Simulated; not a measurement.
# Rh2Pt4, RPBE with spin-orbit coupling: a self-consistent calculation at fixed positions

Program: an electronic-structure code (development build), plane waves with its own PAW datasets. The cell is a known structure type with other elements put in, at an estimated volume. It was generated, and needn't be a real material.

## Input

Lengths are in Å, energies in eV and positions fractional. Keys for the starting density, mixing and convergence are left out.

```yaml
crystal:
  lattice:
    - [5.16881852, 0.0, 0.0]
    - [0.0, 5.16881852, 0.0]
    - [0.0, 0.0, 3.61472004]
  atoms:
    - { symbol: Rh, position: [0.0, 0.0, 0.0], spin: 1, spin_axis: [0.0, 0.0, 1.0] }
    - { symbol: Rh, position: [0.5, 0.5, 0.5], spin: 1, spin_axis: [0.0, 0.0, 1.0] }
    - { symbol: Pt, position: [0.3077, 0.3077, 0.0] }
    - { symbol: Pt, position: [0.1923, 0.8077, 0.5] }
    - { symbol: Pt, position: [0.6923, 0.6923, 0.0] }
    - { symbol: Pt, position: [0.8077, 0.1923, 0.5] }
kpoints:
  mp_grid: { grid: [4, 4, 5], shift: [0.5, 0.5, 0.5] }
magnetization:
  noncollinear: true
  spin_orbit: true
scf:
  occupations: { method: fermi_dirac }
hamiltonian:
  pseudopotentials: { kind: paw_fr }
  xc: rpbe
basis:
  ecutwfc: 420
```

## Result

- Free energy: -63098.3448 eV per cell, -10516.3908 eV per atom (its zero depends on the PAW datasets)
- Energy extrapolated to zero smearing: -63098.2095 eV per cell
- Valence electrons: 106
- k-points at the start of the run: 9
- Spin: spinor wavefunctions, with every site's spin moment under 0.01 μB

Electrons near each atom are the smooth valence density's integral over a sphere (radii in Å: Rh 1.40, Pt 1.40). The spheres may overlap, only waves up to 11 Å⁻¹ are summed, and the values aren't ionic charges.

| Atom | Electrons |
|---|---|
| Rh 1 | 17.78 |
| Rh 2 | 17.78 |
| Pt 3 | 17.45 |
| Pt 4 | 17.45 |
| Pt 5 | 17.45 |
| Pt 6 | 17.45 |

Long-wave Fourier components of the smooth valence density, as its integral over the cell times exp(-iG·r), in electrons:

| h k l | d, Å | Re | Im |
|---|---|---|---|
| 1 1 0 | 3.655 | 30.8 | 0.00 |
| 1 -1 0 | 3.655 | 30.8 | 0.00 |
| 0 1 1 | 2.962 | 5.88 | 0.00 |
| 0 1 -1 | 2.962 | 5.88 | 0.00 |
| 1 0 1 | 2.962 | 5.88 | 0.00 |
| 1 0 -1 | 2.962 | 5.88 | 0.00 |
| 0 2 0 | 2.584 | -9.03 | 0.00 |
| 2 0 0 | 2.584 | -9.03 | 0.00 |
| 1 1 1 | 2.570 | -32.1 | 0.00 |
| 1 1 -1 | 2.570 | -32.1 | 0.00 |
| 1 -1 1 | 2.570 | 32.1 | 0.00 |
| 1 -1 -1 | 2.570 | 32.1 | 0.00 |
| 1 2 0 | 2.312 | 20.0 | 0.00 |
| 1 -2 0 | 2.312 | -20.0 | 0.00 |

This state isn't known to be the ground state.
